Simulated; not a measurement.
# Ta5Sb4, PBE: a self-consistent calculation at fixed positions

Program: an electronic-structure code (development build), plane waves with its own PAW datasets. The cell is strained, with displaced atoms. It was generated, and needn't be a real material.

## Input

Lengths are in Å, energies in eV and positions fractional. Keys for the starting density, mixing and convergence are left out.

```yaml
crystal:
  lattice:
    - [-0.057358, 0.002415, 3.535453]
    - [5.052726, -5.235627, 1.681373]
    - [4.956178, 5.081721, -1.847103]
  atoms:
    - { symbol: Ta, position: [0.021839, 0.99849, 0.995271] }
    - { symbol: Ta, position: [0.310472, 0.06009, 0.678132] }
    - { symbol: Ta, position: [0.40583, 0.323999, 0.080512] }
    - { symbol: Ta, position: [0.595893, 0.950828, 0.327822] }
    - { symbol: Ta, position: [0.678824, 0.673656, 0.963695] }
    - { symbol: Sb, position: [0.948079, 0.291355, 0.343266] }
    - { symbol: Sb, position: [0.241967, 0.678439, 0.240137] }
    - { symbol: Sb, position: [0.989363, 0.753592, 0.623534] }
    - { symbol: Sb, position: [0.685986, 0.343716, 0.755704] }
kpoints:
  mp_grid: { grid: [5, 3, 3], shift: [0.5, 0.0, 0.5] }
magnetization:
  spin_polarized: false
scf:
  occupations: { method: fermi_dirac }
  lower_state_search: "off"
hamiltonian:
  pseudopotentials: { kind: paw }
  xc: pbe
basis:
  ecutwfc: 420
```

## Result

- Free energy: -75596.9368 eV per cell, -8399.6596 eV per atom (its zero depends on the PAW datasets)
- Energy extrapolated to zero smearing: -75596.8743 eV per cell
- Valence electrons: 125
- k-points at the start of the run: 23
- Spin: not polarised

Electrons near each atom are the smooth valence density's integral over a sphere (radii in Å: Ta 1.40, Sb 1.40). The spheres may overlap, only waves up to 11 Å⁻¹ are summed, and the values aren't ionic charges.

| Atom | Electrons |
|---|---|
| Ta 1 | 11.27 |
| Ta 2 | 11.30 |
| Ta 3 | 11.49 |
| Ta 4 | 11.37 |
| Ta 5 | 11.33 |
| Sb 6 | 13.49 |
| Sb 7 | 13.66 |
| Sb 8 | 13.33 |
| Sb 9 | 13.36 |

Long-wave Fourier components of the smooth valence density, as its integral over the cell times exp(-iG·r), in electrons:

| h k l | d, Å | Re | Im |
|---|---|---|---|
| 0 1 0 | 7.292 | 6.09 | 0.66 |
| 0 0 1 | 7.075 | 6.43 | -4.16 |
| 0 1 -1 | 5.158 | -8.47 | -3.49 |
| 0 1 1 | 5.001 | -3.59 | 1.92 |
| 0 2 0 | 3.646 | -18.4 | 6.23 |
| 0 0 2 | 3.537 | -13.9 | -3.78 |
| 1 0 -1 | 3.367 | 0.78 | 0.15 |
| 1 0 0 | 3.344 | 4.52 | 1.82 |
| 1 1 -1 | 3.343 | 5.26 | -1.72 |
| 1 1 0 | 3.298 | 7.88 | 0.11 |
| 0 2 -1 | 3.283 | 5.44 | -6.94 |
| 0 1 -2 | 3.222 | -2.48 | 6.09 |
| 0 2 1 | 3.201 | 4.85 | 0.06 |
| 0 1 2 | 3.145 | 12.1 | 5.61 |

This state isn't known to be the ground state.
